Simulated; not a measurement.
# NAgO2, PBE: a self-consistent calculation at fixed positions

Program: an electronic-structure code (development build), plane waves with its own PAW datasets. The cell is disordered. It was generated, and needn't be a real material.

## Input

Lengths are in Å, energies in eV and positions fractional. Keys for the starting density, mixing and convergence are left out.

```yaml
crystal:
  lattice:
    - [3.701482, 0.599529, -0.562574]
    - [0.402389, 4.152121, 0.31256]
    - [-0.356459, 0.104918, 4.322975]
  atoms:
    - { symbol: "N", position: [0.180723, 0.62793, 0.569932] }
    - { symbol: Ag, position: [0.457821, 0.028184, 0.187676] }
    - { symbol: O, position: [0.859399, 0.0361, 0.751348] }
    - { symbol: O, position: [0.779659, 0.48636, 0.946236] }
kpoints:
  mp_grid: { grid: [5, 5, 4], shift: [0.0, 0.0, 0.5] }
magnetization:
  spin_polarized: false
scf:
  occupations: { method: fermi_dirac }
  lower_state_search: "off"
hamiltonian:
  pseudopotentials: { kind: paw }
  xc: pbe
basis:
  ecutwfc: 420
```

## Result

- Free energy: -9095.6962 eV per cell, -2273.9241 eV per atom (its zero depends on the PAW datasets)
- Energy extrapolated to zero smearing: -9095.5976 eV per cell
- Valence electrons: 36
- k-points at the start of the run: 50
- Spin: not polarised

Electrons near each atom are the smooth valence density's integral over a sphere (radii in Å: N 1.02, Ag 1.40, O 0.95). The spheres may overlap, only waves up to 11 Å⁻¹ are summed, and the values aren't ionic charges.

| Atom | Electrons |
|---|---|
| N 1 | 4.02 |
| Ag 2 | 17.59 |
| O 3 | 5.19 |
| O 4 | 5.16 |

Long-wave Fourier components of the smooth valence density, as the integral over the cell of the density times exp(-iG·r), in electrons:

| h k l | d, Å | Re | Im |
|---|---|---|---|
| 0 0 1 | 4.179 | 7.02 | -5.49 |
| 0 1 0 | 4.014 | 11.8 | -1.39 |
| 1 0 0 | 3.560 | -8.08 | 1.43 |
| 0 1 1 | 3.144 | 0.81 | -13.2 |
| 1 0 -1 | 3.132 | 1.53 | -9.73 |
| 1 1 0 | 3.109 | -8.66 | 0.16 |
| 0 1 -1 | 2.697 | 4.18 | 5.96 |
| 1 1 -1 | 2.629 | -2.47 | -20.0 |
| 1 0 1 | 2.423 | -9.69 | 16.7 |
| 1 1 1 | 2.379 | -7.84 | 6.88 |
| 1 -1 0 | 2.367 | -11.0 | -3.84 |
| 1 -1 -1 | 2.335 | 4.07 | -14.3 |
| 0 0 2 | 2.090 | -5.71 | -5.93 |
| 1 0 -2 | 2.043 | 9.78 | -5.20 |

This state isn't known to be the ground state.
